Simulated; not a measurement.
# Ti2Cu4Se8Rh2, RPBE +U: a self-consistent calculation at fixed positions

Program: an electronic-structure code (development build), plane waves with its own PAW datasets. The cell is a known structure type with other elements put in, at an estimated volume. It was generated, and needn't be a real material.

## Input

Lengths are in Å, energies in eV and positions fractional. Keys for the starting density, mixing and convergence are left out.

```yaml
crystal:
  lattice:
    - [-7.333791, 0.0, 0.0]
    - [0.0, 0.0, 5.432473]
    - [0.0, 9.013032, 2.716236]
  atoms:
    - { symbol: Ti, position: [0.75, 0.38882, 0.22198] }
    - { symbol: Ti, position: [0.25, 0.6108, 0.77802] }
    - { symbol: Cu, position: [0.0, 0.47897, 0.0] }
    - { symbol: Cu, position: [0.5, 0.47897, 0.0] }
    - { symbol: Se, position: [0.75, 0.74251, 0.00736] }
    - { symbol: Se, position: [0.25, 0.74987, 0.99264] }
    - { symbol: Rh, position: [0.75, 0.92936, 0.63428] }
    - { symbol: Rh, position: [0.25, 0.56364, 0.36572] }
    - { symbol: Se, position: [0.75, 0.53668, 0.42704] }
    - { symbol: Se, position: [0.25, 0.96372, 0.57296] }
    - { symbol: Cu, position: [0.75, 0.89225, 0.2155] }
    - { symbol: Cu, position: [0.25, 0.10775, 0.7845] }
    - { symbol: Se, position: [0.00761, 0.14145, 0.21846] }
    - { symbol: Se, position: [0.99239, 0.35991, 0.78154] }
    - { symbol: Se, position: [0.49239, 0.14145, 0.21846] }
    - { symbol: Se, position: [0.50761, 0.35991, 0.78154] }
kpoints:
  mp_grid: { grid: [3, 4, 2], shift: [0.0, 0.5, 0.0] }
magnetization:
  spin_polarized: false
scf:
  occupations: { method: fermi_dirac, width: 0.0449 }
  lower_state_search: "off"
hamiltonian:
  pseudopotentials: { kind: paw }
  xc: rpbe
  hubbard:
    projectors: all-electron-ortho-atomic
    sites:
      - { species: Cu, l: d, u: 6.96, j: 0.84 }
      - { species: Ti, l: d, u: 5.34, j: 0.45 }
basis:
  ecutwfc: 420
```

## Result

- Free energy: -88136.8373 eV per cell, -5508.5523 eV per atom (its zero depends on the PAW datasets)
- Energy extrapolated to zero smearing: -88136.7340 eV per cell
- Valence electrons: 262
- k-points at the start of the run: 8
- Spin: not polarised

Electrons near each atom are the smooth valence density's integral over a sphere (radii in Å: Ti 1.40, Cu 1.40, Se 1.40, Rh 1.40). The spheres may overlap, only waves up to 11 Å⁻¹ are summed, and the values aren't ionic charges.

| Atom | Electrons |
|---|---|
| Ti 1 | 11.38 |
| Ti 2 | 11.38 |
| Cu 3 | 19.02 |
| Cu 4 | 19.02 |
| Se 5 | 15.27 |
| Se 6 | 15.27 |
| Rh 7 | 15.56 |
| Rh 8 | 15.56 |
| Se 9 | 15.03 |
| Se 10 | 15.03 |
| Cu 11 | 18.99 |
| Cu 12 | 18.99 |
| Se 13 | 15.18 |
| Se 14 | 15.18 |
| Se 15 | 15.18 |
| Se 16 | 15.18 |

Eigenvalues of the Hubbard occupation matrices (for one spin):

- Ti 1 3d: 0.20 0.22 0.31 0.34 0.35
- Ti 2 3d: 0.20 0.22 0.31 0.34 0.34
- Cu 3 3d: 0.97 0.98 0.98 0.98 0.99
- Cu 4 3d: 0.97 0.98 0.98 0.98 0.99
- Cu 11 3d: 0.97 0.98 0.98 0.98 0.99
- Cu 12 3d: 0.97 0.98 0.98 0.98 0.99

Long-wave Fourier components of the smooth valence density, as its integral over the cell times exp(-iG·r), in electrons:

| h k l | d, Å | Re | Im |
|---|---|---|---|
| 0 0 1 | 9.013 | 42.3 | 0.00 |
| 1 0 1 | 5.689 | 43.3 | 0.00 |
| 1 0 -1 | 5.689 | -43.3 | 0.00 |
| 0 1 0 | 5.201 | -23.4 | -1.79 |
| 0 1 1 | 5.201 | -23.4 | -1.79 |
| 0 0 2 | 4.506 | -23.8 | 0.00 |
| 1 1 0 | 4.243 | -9.59 | -3.26 |
| 1 1 1 | 4.243 | 9.59 | 3.26 |
| 1 -1 0 | 4.243 | 9.59 | -3.26 |
| 1 -1 -1 | 4.243 | -9.59 | 3.26 |
| 0 1 2 | 4.030 | -37.8 | 4.15 |
| 0 1 -1 | 4.030 | -37.8 | 4.15 |
| 1 0 2 | 3.840 | 26.0 | 0.00 |
| 1 0 -2 | 3.840 | -26.0 | 0.00 |

This state isn't known to be the ground state.
